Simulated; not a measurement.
# Ag2Cd4Ga2S16Cr2Si2, PBE: a self-consistent calculation at fixed positions

Program: an electronic-structure code (development build), plane waves with its own PAW datasets. The cell is a stack of two films. It was generated, and needn't be a real material.

## Input

Lengths are in Å, energies in eV and positions fractional. Keys for the starting density, mixing and convergence are left out.

```yaml
crystal:
  lattice:
    - [6.653675, 0.015071, 0.204824]
    - [0.069608, -6.519569, -0.193778]
    - [0.468988, 0.451606, 15.320644]
  atoms:
    - { symbol: Ag, position: [0.843684, 0.901551, 0.082523] }
    - { symbol: Ag, position: [0.378552, 0.216019, 0.35379] }
    - { symbol: Cd, position: [0.888171, 0.433558, 0.224208] }
    - { symbol: Cd, position: [0.379216, 0.778287, 0.212922] }
    - { symbol: Cd, position: [0.908726, 0.433689, 0.500836] }
    - { symbol: Cd, position: [0.397044, 0.744906, 0.507966] }
    - { symbol: Ga, position: [0.877569, 0.91988, 0.370643] }
    - { symbol: Ga, position: [0.391124, 0.221377, 0.076269] }
    - { symbol: S, position: [0.76947, 0.764902, 0.224472] }
    - { symbol: S, position: [0.268213, 0.45484, 0.207264] }
    - { symbol: S, position: [0.799674, 0.733131, 0.49278] }
    - { symbol: S, position: [0.274437, 0.409421, 0.504367] }
    - { symbol: S, position: [0.746165, 0.251752, 0.069904] }
    - { symbol: S, position: [0.244715, 0.925562, 0.363229] }
    - { symbol: S, position: [0.768708, 0.240532, 0.350019] }
    - { symbol: S, position: [0.270161, 0.930251, 0.068137] }
    - { symbol: Cr, position: [0.450415, 0.475643, 0.81372] }
    - { symbol: S, position: [0.744165, 0.413776, 0.776813] }
    - { symbol: S, position: [0.43024, 0.675447, 0.673679] }
    - { symbol: S, position: [0.427848, 0.355956, 0.936067] }
    - { symbol: S, position: [0.137573, 0.771172, 0.875549] }
    - { symbol: S, position: [0.606164, 0.837951, 0.84847] }
    - { symbol: S, position: [0.2369, 0.230724, 0.757011] }
    - { symbol: Cr, position: [0.705242, 0.566287, 0.638874] }
    - { symbol: Si, position: [0.292572, 0.373683, 0.640887] }
    - { symbol: Si, position: [0.896638, 0.681759, 0.775233] }
    - { symbol: S, position: [0.92189, 0.806167, 0.672619] }
    - { symbol: S, position: [0.943416, 0.251049, 0.959657] }
kpoints:
  mp_grid: { grid: [3, 3, 2], shift: [0.0, 0.5, 0.0] }
magnetization:
  spin_polarized: false
scf:
  occupations: { method: fermi_dirac }
  lower_state_search: "off"
hamiltonian:
  pseudopotentials: { kind: paw }
  xc: pbe
basis:
  ecutwfc: 420
```

## Result

- Free energy: -78222.7573 eV per cell, -2793.6699 eV per atom (its zero depends on the PAW datasets)
- Energy extrapolated to zero smearing: -78222.4800 eV per cell
- Valence electrons: 276
- k-points at the start of the run: 10
- Spin: not polarised

Electrons near each atom are the smooth valence density's integral over a sphere (radii in Å: Ag 1.40, Cd 1.40, Ga 1.40, S 1.32, Cr 1.40, Si 1.40). The spheres may overlap, only waves up to 11 Å⁻¹ are summed, and the values aren't ionic charges.

| Atom | Electrons |
|---|---|
| Ag 1 | 18.00 |
| Ag 2 | 18.26 |
| Cd 3 | 18.86 |
| Cd 4 | 18.89 |
| Cd 5 | 19.14 |
| Cd 6 | 18.72 |
| Ga 7 | 12.05 |
| Ga 8 | 12.27 |
| S 9 | 5.44 |
| S 10 | 5.42 |
| S 11 | 5.65 |
| S 12 | 5.57 |
| S 13 | 5.50 |
| S 14 | 5.57 |
| S 15 | 5.38 |
| S 16 | 5.37 |
| Cr 17 | 13.94 |
| S 18 | 5.74 |
| S 19 | 5.69 |
| S 20 | 5.34 |
| S 21 | 5.06 |
| S 22 | 5.13 |
| S 23 | 5.34 |
| Cr 24 | 14.03 |
| Si 25 | 3.74 |
| Si 26 | 4.52 |
| S 27 | 5.76 |
| S 28 | 5.18 |

Long-wave Fourier components of the smooth valence density, as its integral over the cell times exp(-iG·r), in electrons:

| h k l | d, Å | Re | Im |
|---|---|---|---|
| 0 0 1 | 15.279 | -20.7 | -37.7 |
| 0 0 2 | 7.639 | -5.86 | -9.55 |
| 1 0 0 | 6.644 | -15.6 | 7.52 |
| 0 1 0 | 6.511 | -31.5 | 14.6 |
| 1 0 1 | 6.236 | -6.91 | -12.7 |
| 0 1 -1 | 6.122 | 34.6 | 16.6 |
| 1 0 -1 | 5.959 | 1.52 | 11.2 |
| 0 1 1 | 5.866 | 18.3 | -46.6 |
| 1 0 2 | 5.174 | 27.3 | -3.15 |
| 0 1 -2 | 5.107 | -9.44 | -15.7 |
| 0 0 3 | 5.093 | -27.6 | -12.1 |
| 1 0 -2 | 4.866 | -6.20 | 6.80 |
| 0 1 2 | 4.816 | 39.4 | 6.31 |
| 1 1 0 | 4.676 | -5.82 | -16.9 |

This state isn't known to be the ground state.
